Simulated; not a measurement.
# TlN2Br2, PBE: a self-consistent calculation at fixed positions

Program: an electronic-structure code (development build), plane waves with its own PAW datasets. The cell is a known structure type with other elements put in, at an estimated volume. It was generated, and needn't be a real material.

## Input

Lengths are in Å, energies in eV and positions fractional. Keys for the starting density, mixing and convergence are left out.

```yaml
crystal:
  lattice:
    - [4.400031, 4.400031, 0.0]
    - [4.400031, -4.400031, 0.0]
    - [0.0, 0.0, -4.25079]
  atoms:
    - { symbol: Tl, position: [0.0, 0.0, 0.0] }
    - { symbol: "N", position: [0.25, 0.75, 0.0] }
    - { symbol: "N", position: [0.75, 0.25, 0.0] }
    - { symbol: Br, position: [0.233, 0.233, 0.5] }
    - { symbol: Br, position: [0.767, 0.767, 0.5] }
kpoints:
  mp_grid: { grid: [3, 3, 4], shift: [0.5, 0.5, 0.5] }
magnetization:
  spin_polarized: false
scf:
  occupations: { method: fermi_dirac, width: 0.0115 }
  lower_state_search: "off"
hamiltonian:
  pseudopotentials: { kind: paw }
  xc: pbe
basis:
  ecutwfc: 420
```

## Result

- Free energy: -17767.2286 eV per cell, -3553.4457 eV per atom (its zero depends on the PAW datasets)
- Energy extrapolated to zero smearing: -17767.2214 eV per cell
- Valence electrons: 37
- k-points at the start of the run: 8
- Spin: not polarised

Electrons near each atom are the smooth valence density's integral over a sphere (radii in Å: Tl 1.40, N 1.02, Br 1.40). The spheres may overlap, only waves up to 11 Å⁻¹ are summed, and the values aren't ionic charges.

| Atom | Electrons |
|---|---|
| Tl 1 | 11.28 |
| N 2 | 4.17 |
| N 3 | 4.17 |
| Br 4 | 5.88 |
| Br 5 | 5.88 |

Long-wave Fourier components of the smooth valence density, as its integral over the cell times exp(-iG·r), in electrons:

| h k l | d, Å | Re | Im |
|---|---|---|---|
| 0 1 0 | 6.223 | 12.0 | 0.00 |
| 1 0 0 | 6.223 | 12.0 | 0.00 |
| 1 1 0 | 4.400 | 8.43 | 0.00 |
| 1 -1 0 | 4.400 | 10.4 | 0.00 |
| 0 0 1 | 4.251 | 8.13 | 0.00 |
| 0 1 1 | 3.510 | 7.10 | 0.00 |
| 0 1 -1 | 3.510 | 7.10 | 0.00 |
| 1 0 1 | 3.510 | 7.10 | 0.00 |
| 1 0 -1 | 3.510 | 7.10 | 0.00 |
| 0 2 0 | 3.111 | -5.19 | 0.00 |
| 2 0 0 | 3.111 | -5.19 | 0.00 |
| 1 1 1 | 3.057 | 19.2 | 0.00 |
| 1 1 -1 | 3.057 | 19.2 | 0.00 |
| 1 -1 1 | 3.057 | -5.24 | 0.00 |

This state isn't known to be the ground state.
